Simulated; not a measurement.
# Cs2PbCl6, PBEsol: a self-consistent calculation at fixed positions

Program: an electronic-structure code (development build), plane waves with its own PAW datasets. The cell is a known structure type with other elements put in, at an estimated volume, with no exact symmetry. It was generated, and needn't be a real material.

## Input

Lengths are in Å, energies in eV and positions fractional. Keys for the starting density, mixing and convergence are left out.

```yaml
crystal:
  lattice:
    - [0.07538923, 5.39165468, 5.26335328]
    - [5.23468016, 0.11828164, 5.22046086]
    - [5.27224848, 5.38633059, 0.08071232]
  atoms:
    - { symbol: Cs, position: [0.245062, 0.255251, 0.252073] }
    - { symbol: Cs, position: [0.725115, 0.756012, 0.757493] }
    - { symbol: Pb, position: [0.000433, 0.981765, 0.011795] }
    - { symbol: Cl, position: [0.759687, 0.236898, 0.268378] }
    - { symbol: Cl, position: [0.248387, 0.733867, 0.245225] }
    - { symbol: Cl, position: [0.242416, 0.772854, 0.770677] }
    - { symbol: Cl, position: [0.770067, 0.241079, 0.74323] }
    - { symbol: Cl, position: [0.256092, 0.222813, 0.750171] }
    - { symbol: Cl, position: [0.739974, 0.734335, 0.275516] }
kpoints:
  mp_grid: { grid: [3, 3, 3], shift: [0.0, 0.0, 0.5] }
magnetization:
  spin_polarized: false
scf:
  occupations: { method: fermi_dirac }
  lower_state_search: "off"
hamiltonian:
  pseudopotentials: { kind: paw }
  xc: pbesol
basis:
  ecutwfc: 420
```

## Result

- Free energy: -29303.1300 eV per cell, -3255.9033 eV per atom (its zero depends on the PAW datasets)
- Energy extrapolated to zero smearing: -29303.1293 eV per cell
- Valence electrons: 74
- k-points at the start of the run: 14
- Spin: not polarised

Electrons near each atom are the smooth valence density's integral over a sphere (radii in Å: Cs 1.40, Pb 1.40, Cl 1.28). The spheres may overlap, only waves up to 11 Å⁻¹ are summed, and the values aren't ionic charges.

| Atom | Electrons |
|---|---|
| Cs 1 | 6.68 |
| Cs 2 | 6.68 |
| Pb 3 | 11.97 |
| Cl 4 | 6.11 |
| Cl 5 | 6.16 |
| Cl 6 | 6.23 |
| Cl 7 | 6.13 |
| Cl 8 | 6.16 |
| Cl 9 | 6.13 |

Long-wave Fourier components of the smooth valence density, as the integral over the cell of the density times exp(-iG·r), in electrons:

| h k l | d, Å | Re | Im |
|---|---|---|---|
| 1 1 1 | 6.165 | 14.7 | 0.38 |
| 1 0 0 | 6.049 | 11.5 | -0.15 |
| 0 0 1 | 6.040 | 10.7 | -0.79 |
| 0 1 0 | 5.984 | 12.9 | 1.24 |
| 1 0 1 | 5.328 | 9.96 | -3.61 |
| 0 1 1 | 5.215 | 10.2 | 4.83 |
| 1 1 0 | 5.200 | 10.0 | -1.32 |
| 1 1 2 | 3.767 | 8.82 | 1.22 |
| 2 1 1 | 3.766 | 8.33 | -0.83 |
| 1 2 1 | 3.695 | 8.62 | 2.37 |
| 1 -1 0 | 3.688 | 8.26 | -0.01 |
| 0 1 -1 | 3.679 | 8.16 | 0.14 |
| 1 0 -1 | 3.670 | 8.20 | -1.02 |
| 2 1 2 | 3.242 | 7.05 | -0.49 |

This state isn't known to be the ground state.
